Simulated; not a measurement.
# Cu4Ca2S4, PBE +U: a self-consistent calculation at fixed positions

Program: an electronic-structure code (development build), plane waves with its own PAW datasets. The cell matches entry 4001658 of the Crystallography Open Database, at 1.019 times its volume per atom.

## Input

Lengths are in Å, energies in eV and positions fractional. Keys for the starting density, mixing and convergence are left out.

```yaml
crystal:
  lattice:
    - [3.964938, 6.867474, 0.0]
    - [-1.982469, 3.433737, 0.0]
    - [0.0, 0.0, 6.564287]
  atoms:
    - { symbol: Cu, position: [0.16665, 0.3334, 0.37649] }
    - { symbol: Cu, position: [0.66665, 0.3334, 0.37649] }
    - { symbol: Cu, position: [0.33335, 0.6666, 0.62351] }
    - { symbol: Cu, position: [0.83335, 0.6666, 0.62351] }
    - { symbol: Ca, position: [0.0, 0.0, 0.0] }
    - { symbol: Ca, position: [0.5, 0.0, 0.0] }
    - { symbol: S, position: [0.16665, 0.3334, 0.7463] }
    - { symbol: S, position: [0.66665, 0.3334, 0.7463] }
    - { symbol: S, position: [0.33335, 0.6666, 0.2537] }
    - { symbol: S, position: [0.83335, 0.6666, 0.2537] }
kpoints:
  mp_grid: { grid: [3, 5, 3], shift: [0.0, 0.5, 0.0] }
magnetization:
  spin_polarized: true
scf:
  occupations: { method: gaussian, width: 0.023 }
hamiltonian:
  pseudopotentials: { kind: paw }
  xc: pbe
  hubbard:
    projectors: all-electron-ortho-atomic
    sites: [{ species: Cu, l: d, u_eff: 4.93 }]
    double_counting: amf
basis:
  ecutwfc: 420
```

## Result

- Free energy: -33752.0035 eV per cell, -3375.2003 eV per atom (its zero depends on the PAW datasets)
- Energy extrapolated to zero smearing: -33752.0035 eV per cell
- Valence electrons: 120
- k-points at the start of the run: 23
- Spin: collinear, with every site's spin moment under 0.01 μB

Electrons near each atom are the smooth valence density's integral over a sphere (radii in Å: Cu 1.40, Ca 1.40, S 1.32). The spheres may overlap, only waves up to 11 Å⁻¹ are summed, and the values aren't ionic charges.

| Atom | Electrons |
|---|---|
| Cu 1 | 18.52 |
| Cu 2 | 18.52 |
| Cu 3 | 18.52 |
| Cu 4 | 18.52 |
| Ca 5 | 8.51 |
| Ca 6 | 8.51 |
| S 7 | 5.46 |
| S 8 | 5.46 |
| S 9 | 5.46 |
| S 10 | 5.46 |

Long-wave Fourier components of the smooth valence density, as its integral over the cell times exp(-iG·r), in electrons:

| h k l | d, Å | Re | Im |
|---|---|---|---|
| 0 0 1 | 6.564 | -34.3 | 0.00 |
| 0 1 0 | 3.434 | -24.8 | 0.00 |
| 2 0 0 | 3.434 | -24.8 | 0.00 |
| 2 1 0 | 3.434 | -24.8 | 0.00 |
| 0 0 2 | 3.282 | 0.99 | 0.00 |
| 0 1 1 | 3.043 | 6.11 | 0.00 |
| 0 1 -1 | 3.043 | 58.5 | 0.00 |
| 2 0 1 | 3.043 | 6.08 | 0.00 |
| 2 0 -1 | 3.043 | 58.5 | 0.00 |
| 2 1 1 | 3.043 | 58.5 | 0.00 |
| 2 1 -1 | 3.043 | 6.08 | 0.00 |
| 0 1 2 | 2.373 | 56.1 | 0.00 |
| 0 1 -2 | 2.373 | -32.9 | 0.00 |
| 2 0 2 | 2.373 | 56.1 | 0.00 |

This state isn't known to be the ground state.
